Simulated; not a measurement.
# Pb2Zn4Hf2Se8, r2SCAN: a self-consistent calculation at fixed positions

Program: an electronic-structure code (development build), plane waves with its own PAW datasets. The cell is a known structure type with other elements put in, at an estimated volume. It was generated, and needn't be a real material.

## Input

Lengths are in Å, energies in eV and positions fractional. Keys for the starting density, mixing and convergence are left out.

```yaml
crystal:
  lattice:
    - [0.0, 8.068642, 0.0]
    - [7.594352, -4.034321, 0.0]
    - [2.175448, 0.0, -6.274893]
  atoms:
    - { symbol: Pb, position: [0.62245, 0.0, 0.75] }
    - { symbol: Pb, position: [0.37755, 0.0, 0.25] }
    - { symbol: Zn, position: [0.62211, 0.4962, 0.77141] }
    - { symbol: Zn, position: [0.12591, 0.5038, 0.72859] }
    - { symbol: Zn, position: [0.37789, 0.5038, 0.22859] }
    - { symbol: Zn, position: [0.87409, 0.4962, 0.27141] }
    - { symbol: Hf, position: [0.12311, 0.0, 0.75] }
    - { symbol: Hf, position: [0.87689, 0.0, 0.25] }
    - { symbol: Se, position: [0.20173, 0.19744, 0.99644] }
    - { symbol: Se, position: [0.00429, 0.80256, 0.50356] }
    - { symbol: Se, position: [0.79827, 0.80256, 0.00356] }
    - { symbol: Se, position: [0.99571, 0.19744, 0.49644] }
    - { symbol: Se, position: [0.45103, 0.21746, 0.5331] }
    - { symbol: Se, position: [0.23357, 0.78254, 0.9669] }
    - { symbol: Se, position: [0.54897, 0.78254, 0.4669] }
    - { symbol: Se, position: [0.76643, 0.21746, 0.0331] }
kpoints:
  mp_grid: { grid: [3, 3, 3], shift: [0.0, 0.0, 0.0] }
magnetization:
  spin_polarized: false
scf:
  occupations: { method: fermi_dirac }
  lower_state_search: "off"
hamiltonian:
  pseudopotentials: { kind: paw }
  xc: r2scan
basis:
  ecutwfc: 500
```

## Result

- Free energy: -112443.1708 eV per cell, -7027.6982 eV per atom (its zero depends on the PAW datasets)
- Energy extrapolated to zero smearing: -112443.0523 eV per cell
- Valence electrons: 256
- k-points at the start of the run: 10
- Spin: not polarised

Electrons near each atom are the smooth valence density's integral over a sphere (radii in Å: Pb 1.40, Zn 1.40, Hf 1.40, Se 1.40). The spheres may overlap, only waves up to 11 Å⁻¹ are summed, and the values aren't ionic charges.

| Atom | Electrons |
|---|---|
| Pb 1 | 11.96 |
| Pb 2 | 11.96 |
| Zn 3 | 10.77 |
| Zn 4 | 10.77 |
| Zn 5 | 10.77 |
| Zn 6 | 10.77 |
| Hf 7 | 24.21 |
| Hf 8 | 24.21 |
| Se 9 | 15.22 |
| Se 10 | 15.22 |
| Se 11 | 15.22 |
| Se 12 | 15.22 |
| Se 13 | 15.14 |
| Se 14 | 15.14 |
| Se 15 | 15.14 |
| Se 16 | 15.14 |

Long-wave Fourier components of the smooth valence density, as its integral over the cell times exp(-iG·r), in electrons:

| h k l | d, Å | Re | Im |
|---|---|---|---|
| 0 1 0 | 7.175 | 59.1 | 0.00 |
| 1 0 0 | 7.033 | 29.4 | 0.00 |
| 1 -1 0 | 7.033 | 29.4 | 0.00 |
| 1 0 1 | 5.107 | 29.4 | 0.00 |
| 1 -1 -1 | 5.107 | -29.4 | 0.00 |
| 1 0 -1 | 4.348 | -18.3 | 0.00 |
| 1 -1 1 | 4.348 | 18.3 | 0.00 |
| 1 1 0 | 4.115 | 17.6 | 0.00 |
| 1 -2 0 | 4.115 | 17.6 | 0.00 |
| 2 -1 0 | 4.034 | -5.43 | 0.00 |
| 1 1 1 | 3.996 | 21.1 | 0.00 |
| 1 -2 -1 | 3.996 | -21.1 | 0.00 |
| 0 2 0 | 3.588 | 9.91 | 0.00 |
| 2 0 0 | 3.517 | 2.27 | 0.00 |

This state isn't known to be the ground state.
